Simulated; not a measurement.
# Ir4Nd2, PBE: a self-consistent calculation at fixed positions

Program: an electronic-structure code (development build), plane waves with its own PAW datasets. The cell matches entry 1538594 of the Crystallography Open Database, at 1.029 times its volume per atom.

## Input

Lengths are in Å, energies in eV and positions fractional. Keys for the starting density, mixing and convergence are left out.

```yaml
crystal:
  lattice:
    - [0.0, 3.83900513, 3.83900513]
    - [3.83900513, 0.0, 3.83900513]
    - [3.83900513, 3.83900513, 0.0]
  atoms:
    - { symbol: Ir, position: [0.625, 0.625, 0.625], spin: 1.0 }
    - { symbol: Ir, position: [0.125, 0.625, 0.625], spin: 1.0 }
    - { symbol: Ir, position: [0.625, 0.625, 0.125], spin: 1.0 }
    - { symbol: Ir, position: [0.625, 0.125, 0.625], spin: 1.0 }
    - { symbol: Nd, position: [0.0, 0.0, 0.0], spin: 3.0 }
    - { symbol: Nd, position: [0.25, 0.25, 0.25], spin: 3.0 }
kpoints:
  mp_grid: { grid: [4, 4, 4], shift: [0.0, 0.0, 0.0] }
magnetization:
  spin_polarized: true
scf:
  occupations: { method: fermi_dirac }
hamiltonian:
  pseudopotentials: { kind: paw }
  xc: pbe
basis:
  ecutwfc: 420
```

## Result

- Free energy: -62407.4523 eV per cell, -10401.2421 eV per atom (its zero depends on the PAW datasets)
- Energy extrapolated to zero smearing: -62407.2894 eV per cell
- Valence electrons: 96
- k-points at the start of the run: 36 (the crystal's symmetry wasn't imposed)
- Spin: collinear
- Total spin moment of the cell: about 6.0 μB

Electrons near each atom are the smooth valence density's integral over a sphere (radii in Å: Ir 1.40, Nd 1.40). The spheres may overlap, only waves up to 11 Å⁻¹ are summed, and the values aren't ionic charges. The spin moments are the program's own, from other spheres that don't overlap.

| Atom | Electrons | Spin moment, μB |
|---|---|---|
| Ir 1 | 16.04 | -0.15 |
| Ir 2 | 16.04 | -0.15 |
| Ir 3 | 16.04 | -0.15 |
| Ir 4 | 16.04 | -0.15 |
| Nd 5 | 11.65 | 3.16 |
| Nd 6 | 11.65 | 3.16 |

Long-wave Fourier components of the smooth valence density, as its integral over the cell times exp(-iG·r), in electrons:

| h k l | d, Å | Re | Im |
|---|---|---|---|
| 0 1 0 | 4.433 | -9.06 | 9.05 |
| 1 0 0 | 4.433 | -9.06 | 9.06 |
| 1 1 1 | 4.433 | -9.06 | -9.06 |
| 0 0 1 | 4.433 | -9.05 | 9.06 |
| 1 2 1 | 2.715 | 11.3 | 0.00 |
| 1 -1 0 | 2.715 | 11.3 | 0.00 |
| 2 1 1 | 2.715 | 11.3 | 0.00 |
| 0 1 -1 | 2.715 | 11.3 | 0.00 |
| 1 0 -1 | 2.715 | 11.3 | 0.00 |
| 1 1 2 | 2.715 | 11.3 | 0.00 |
| 1 2 0 | 2.315 | 14.6 | 14.6 |
| 2 1 0 | 2.315 | 14.6 | 14.6 |
| 0 2 1 | 2.315 | 14.6 | 14.6 |
| 1 1 -1 | 2.315 | 14.6 | -14.6 |

This state isn't known to be the ground state. An open f shell has many self-consistent states, and a run often ends in a higher one.
